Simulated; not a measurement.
# Nb2P2, r2SCAN: a self-consistent calculation at fixed positions

Program: an electronic-structure code (development build), plane waves with its own PAW datasets. The cell is a known structure type with other elements put in, at an estimated volume. It was generated, and needn't be a real material.

## Input

Lengths are in Å, energies in eV and positions fractional. Keys for the starting density, mixing and convergence are left out.

```yaml
crystal:
  lattice:
    - [2.58420033, 2.58420033, 0.0]
    - [-2.58420033, 2.58420033, 0.0]
    - [0.0, 0.0, 5.16840067]
  atoms:
    - { symbol: Nb, position: [0.0, 0.0, 0.0], spin: 2.0 }
    - { symbol: Nb, position: [0.5, 0.5, 0.5], spin: 2.0 }
    - { symbol: P, position: [0.0, 0.0, 0.5] }
    - { symbol: P, position: [0.5, 0.5, 0.0] }
kpoints:
  mp_grid: { grid: [5, 5, 4], shift: [0.0, 0.0, 0.5] }
magnetization:
  spin_polarized: true
scf:
  occupations: { method: gaussian, width: 0.0386 }
hamiltonian:
  pseudopotentials: { kind: paw }
  xc: r2scan
basis:
  ecutwfc: 500
```

## Result

- Free energy: -10648.3498 eV per cell, -2662.0875 eV per atom (its zero depends on the PAW datasets)
- Energy extrapolated to zero smearing: -10648.3489 eV per cell
- Valence electrons: 36
- k-points at the start of the run: 12
- Spin: collinear, with every site's spin moment under 0.01 μB

Electrons near each atom are the smooth valence density's integral over a sphere (radii in Å: Nb 1.40, P 1.39). The spheres may overlap, only waves up to 11 Å⁻¹ are summed, and the values aren't ionic charges.

| Atom | Electrons |
|---|---|
| Nb 1 | 11.31 |
| Nb 2 | 11.31 |
| P 3 | 4.94 |
| P 4 | 4.94 |

Long-wave Fourier components of the smooth valence density, as its integral over the cell times exp(-iG·r), in electrons:

| h k l | d, Å | Re | Im |
|---|---|---|---|
| 0 1 1 | 2.984 | 9.80 | 0.00 |
| 0 1 -1 | 2.984 | 9.80 | 0.00 |
| 1 0 1 | 2.984 | 9.80 | 0.00 |
| 1 0 -1 | 2.984 | 9.80 | 0.00 |
| 0 0 2 | 2.584 | 13.6 | 0.00 |
| 1 1 0 | 2.584 | 13.6 | 0.00 |
| 1 -1 0 | 2.584 | 13.6 | 0.00 |
| 1 1 2 | 1.827 | 6.30 | 0.00 |
| 1 1 -2 | 1.827 | 6.30 | 0.00 |
| 1 -1 2 | 1.827 | 6.30 | 0.00 |
| 1 -1 -2 | 1.827 | 6.30 | 0.00 |
| 0 2 0 | 1.827 | 6.24 | 0.00 |
| 2 0 0 | 1.827 | 6.24 | 0.00 |
| 0 1 3 | 1.558 | 4.47 | 0.00 |

This state isn't known to be the ground state.
